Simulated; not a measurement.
# Nb8Pt7Si8, r2SCAN: a self-consistent calculation at fixed positions

Program: an electronic-structure code (development build), plane waves with its own PAW datasets. The cell is a crystal's, with a point defect. It was generated, and needn't be a real material.

## Input

Lengths are in Å, energies in eV and positions fractional. Keys for the starting density, mixing and convergence are left out.

```yaml
crystal:
  lattice:
    - [6.328881, -0.009192, -0.001966]
    - [-0.010945, 7.59074, -0.000498]
    - [-0.002256, -0.00048, 7.290469]
  atoms:
    - { symbol: Nb, position: [0.025252, 0.127214, 0.160943] }
    - { symbol: Nb, position: [0.030012, 0.630705, 0.166282] }
    - { symbol: Nb, position: [0.477502, 0.370222, 0.67069] }
    - { symbol: Nb, position: [0.468488, 0.877262, 0.672325] }
    - { symbol: Nb, position: [0.518087, 0.117709, 0.341142] }
    - { symbol: Nb, position: [0.529439, 0.626945, 0.330714] }
    - { symbol: Nb, position: [0.979045, 0.381827, 0.829227] }
    - { symbol: Nb, position: [0.985029, 0.873785, 0.837019] }
    - { symbol: Pt, position: [0.156544, 0.127504, 0.565113] }
    - { symbol: Pt, position: [0.141051, 0.636739, 0.556654] }
    - { symbol: Pt, position: [0.357801, 0.877586, 0.066423] }
    - { symbol: Pt, position: [0.646266, 0.11967, 0.937938] }
    - { symbol: Pt, position: [0.648151, 0.627133, 0.940893] }
    - { symbol: Pt, position: [0.851632, 0.37342, 0.429914] }
    - { symbol: Pt, position: [0.847094, 0.884011, 0.44256] }
    - { symbol: Si, position: [0.784585, 0.119181, 0.636441] }
    - { symbol: Si, position: [0.766857, 0.62732, 0.639803] }
    - { symbol: Si, position: [0.731798, 0.38357, 0.139305] }
    - { symbol: Si, position: [0.718971, 0.881278, 0.129244] }
    - { symbol: Si, position: [0.271913, 0.129324, 0.859105] }
    - { symbol: Si, position: [0.268924, 0.617397, 0.865526] }
    - { symbol: Si, position: [0.218833, 0.367433, 0.376728] }
    - { symbol: Si, position: [0.235688, 0.873021, 0.37463] }
kpoints:
  mp_grid: { grid: [3, 3, 3], shift: [0.0, 0.0, 0.5] }
magnetization:
  spin_polarized: false
scf:
  occupations: { method: fermi_dirac }
  lower_state_search: "off"
hamiltonian:
  pseudopotentials: { kind: paw }
  xc: r2scan
basis:
  ecutwfc: 500
```

## Result

- Free energy: -129395.9429 eV per cell, -5625.9106 eV per atom (its zero depends on the PAW datasets)
- Energy extrapolated to zero smearing: -129395.7564 eV per cell
- Valence electrons: 262
- k-points at the start of the run: 14
- Spin: not polarised

Electrons near each atom are the smooth valence density's integral over a sphere (radii in Å: Nb 1.40, Pt 1.40, Si 1.40). The spheres may overlap, only waves up to 11 Å⁻¹ are summed, and the values aren't ionic charges.

| Atom | Electrons |
|---|---|
| Nb 1 | 11.32 |
| Nb 2 | 11.34 |
| Nb 3 | 11.35 |
| Nb 4 | 11.42 |
| Nb 5 | 11.39 |
| Nb 6 | 11.34 |
| Nb 7 | 11.35 |
| Nb 8 | 11.43 |
| Pt 9 | 17.63 |
| Pt 10 | 17.51 |
| Pt 11 | 17.50 |
| Pt 12 | 17.46 |
| Pt 13 | 17.48 |
| Pt 14 | 17.52 |
| Pt 15 | 17.48 |
| Si 16 | 4.26 |
| Si 17 | 4.15 |
| Si 18 | 4.05 |
| Si 19 | 4.33 |
| Si 20 | 4.13 |
| Si 21 | 3.95 |
| Si 22 | 4.04 |
| Si 23 | 4.31 |

Long-wave Fourier components of the smooth valence density, as the integral over the cell of the density times exp(-iG·r), in electrons:

| h k l | d, Å | Re | Im |
|---|---|---|---|
| 0 1 0 | 7.591 | 14.4 | 12.5 |
| 0 0 1 | 7.290 | -14.7 | 6.24 |
| 1 0 0 | 6.329 | 8.54 | 11.4 |
| 0 1 -1 | 5.258 | 3.92 | 13.5 |
| 0 1 1 | 5.258 | 12.8 | 7.53 |
| 1 -1 0 | 4.868 | -15.8 | -3.24 |
| 1 1 0 | 4.854 | -0.55 | -15.1 |
| 1 0 -1 | 4.781 | -24.8 | 13.9 |
| 1 0 1 | 4.778 | -13.7 | 8.03 |
| 1 -1 -1 | 4.049 | -12.3 | -6.25 |
| 1 -1 1 | 4.048 | -9.71 | 6.11 |
| 1 1 -1 | 4.041 | 8.17 | -11.4 |
| 1 1 1 | 4.039 | -5.16 | -13.7 |
| 0 2 0 | 3.795 | 0.19 | -12.8 |

This state isn't known to be the ground state.
